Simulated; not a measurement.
# Mg2Na2Cl2, a composed functional: a self-consistent calculation at fixed positions

Program: an electronic-structure code (development build), plane waves with its own PAW datasets. The cell is a known structure type with other elements put in, at an estimated volume. It was generated, and needn't be a real material.

## Input

Lengths are in Å, energies in eV and positions fractional. Keys for the starting density, mixing and convergence are left out.

```yaml
crystal:
  lattice:
    - [4.617719, 0.0, 0.0]
    - [0.0, 4.617719, 0.0]
    - [0.0, 0.0, 7.582071]
  atoms:
    - { symbol: Mg, position: [0.0, 0.0, 0.0] }
    - { symbol: Mg, position: [0.5, 0.5, 0.0] }
    - { symbol: Na, position: [0.5, 0.0, 0.63839] }
    - { symbol: Na, position: [0.0, 0.5, 0.36161] }
    - { symbol: Cl, position: [0.5, 0.0, 0.22429] }
    - { symbol: Cl, position: [0.0, 0.5, 0.77571] }
kpoints:
  mp_grid: { grid: [2, 2, 1], shift: [0, 0, 0] }
magnetization:
  spin_polarized: false
scf:
  occupations: { method: fermi_dirac }
hamiltonian:
  pseudopotentials: { kind: paw }
  xc:
    exchange: pbe
    correlation: pbe
    exx: { coeff: 0.243, omega: 0.172 }
basis:
  ecutwfc: 420
```

## Result

The hybrid ran on the mesh above. Its free energy and density were then corrected to a 4×4×3 mesh, by adding the change that a PBE run showed between the two meshes.

- Free energy: -8984.1742 eV per cell, -1497.3624 eV per atom (its zero depends on the PAW datasets)
- Valence electrons: 52
- k-points at the start of the run: 3
- Spin: not polarised

Electrons near each atom are the smooth valence density's integral over a sphere (radii in Å: Mg 1.40, Na 1.40, Cl 1.28). The spheres may overlap, only waves up to 11 Å⁻¹ are summed, and the values aren't ionic charges.

| Atom | Electrons |
|---|---|
| Mg 1 | 8.74 |
| Mg 2 | 8.74 |
| Na 3 | 8.19 |
| Na 4 | 8.19 |
| Cl 5 | 6.19 |
| Cl 6 | 6.19 |

Long-wave Fourier components of the smooth valence density, as its integral over the cell times exp(-iG·r), in electrons:

| h k l | d, Å | Re | Im |
|---|---|---|---|
| 0 0 1 | 7.582 | 9.81 | 0.00 |
| 0 1 1 | 3.944 | 0.00 | 1.88 |
| 0 1 -1 | 3.944 | 0.00 | -1.88 |
| 1 0 1 | 3.944 | 0.00 | -1.88 |
| 1 0 -1 | 3.944 | 0.00 | 1.88 |
| 0 0 2 | 3.791 | 4.29 | 0.00 |
| 1 1 0 | 3.265 | -7.20 | 0.00 |
| 1 -1 0 | 3.265 | -7.20 | 0.00 |
| 1 1 1 | 2.999 | 21.5 | 0.00 |
| 1 1 -1 | 2.999 | 21.5 | 0.00 |
| 1 -1 1 | 2.999 | 21.5 | 0.00 |
| 1 -1 -1 | 2.999 | 21.5 | 0.00 |
| 0 1 2 | 2.930 | 0.00 | -14.9 |
| 0 1 -2 | 2.930 | 0.00 | 14.9 |

This state isn't known to be the ground state.
